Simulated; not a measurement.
# H8F2N2, r2SCAN: a self-consistent calculation at fixed positions

Program: an electronic-structure code (development build), plane waves with its own PAW datasets. The cell comes from a database entry, at a slightly scaled volume.

## Input

Lengths are in Å, energies in eV and positions fractional. Keys for the starting density, mixing and convergence are left out.

```yaml
crystal:
  lattice:
    - [2.225477, 3.854639, 0.0]
    - [-2.225477, 3.854639, 0.0]
    - [0.0, 0.0, 7.182952]
  atoms:
    - { symbol: H, position: [0.457536, 0.084928, 0.428051] }
    - { symbol: H, position: [0.915072, 0.542464, 0.928051] }
    - { symbol: H, position: [0.457587, 0.457571, 0.428071] }
    - { symbol: H, position: [0.542429, 0.915158, 0.928071] }
    - { symbol: H, position: [0.084842, 0.457571, 0.428071] }
    - { symbol: H, position: [0.542429, 0.542413, 0.928071] }
    - { symbol: H, position: [0.3333, 0.3334, 0.217] }
    - { symbol: H, position: [0.6666, 0.6667, 0.717] }
    - { symbol: F, position: [0.3333, 0.3334, 0.0] }
    - { symbol: F, position: [0.6666, 0.6667, 0.5] }
    - { symbol: "N", position: [0.3333, 0.3334, 0.3781] }
    - { symbol: "N", position: [0.6666, 0.6667, 0.8781] }
kpoints:
  mp_grid: { grid: [5, 5, 3], shift: [0.0, 0.0, 0.0] }
magnetization:
  spin_polarized: false
scf:
  occupations: { method: fermi_dirac }
  lower_state_search: "off"
hamiltonian:
  pseudopotentials: { kind: paw }
  xc: r2scan
basis:
  ecutwfc: 500
```

## Result

- Free energy: -2521.7502 eV per cell, -210.1459 eV per atom (its zero depends on the PAW datasets)
- Energy extrapolated to zero smearing: -2521.7502 eV per cell
- Valence electrons: 32
- k-points at the start of the run: 24
- Spin: not polarised

Electrons near each atom are the smooth valence density's integral over a sphere (radii in Å: H 0.66, F 0.96, N 1.02). The spheres may overlap, only waves up to 11 Å⁻¹ are summed, and the values aren't ionic charges.

| Atom | Electrons |
|---|---|
| H 1 | 0.94 |
| H 2 | 0.94 |
| H 3 | 0.94 |
| H 4 | 0.94 |
| H 5 | 0.94 |
| H 6 | 0.94 |
| H 7 | 0.73 |
| H 8 | 0.73 |
| F 9 | 6.73 |
| F 10 | 6.73 |
| N 11 | 5.63 |
| N 12 | 5.63 |

Long-wave Fourier components of the smooth valence density, as its integral over the cell times exp(-iG·r), in electrons:

| h k l | d, Å | Re | Im |
|---|---|---|---|
| 0 1 0 | 3.855 | -12.3 | 0.00 |
| 1 0 0 | 3.855 | -12.3 | 0.00 |
| 1 1 0 | 3.855 | -12.3 | 0.00 |
| 0 0 2 | 3.591 | 13.6 | 10.3 |
| 0 1 1 | 3.397 | -6.12 | -4.54 |
| 0 1 -1 | 3.397 | 6.11 | -4.55 |
| 1 0 1 | 3.397 | -6.11 | -4.55 |
| 1 0 -1 | 3.397 | 6.12 | -4.54 |
| 1 1 1 | 3.397 | 6.11 | 4.54 |
| 1 1 -1 | 3.397 | -6.11 | 4.54 |
| 0 1 2 | 2.628 | -5.43 | -3.78 |
| 0 1 -2 | 2.628 | -5.43 | 3.78 |
| 1 0 2 | 2.628 | -5.43 | -3.78 |
| 1 0 -2 | 2.628 | -5.43 | 3.78 |

This state isn't known to be the ground state.
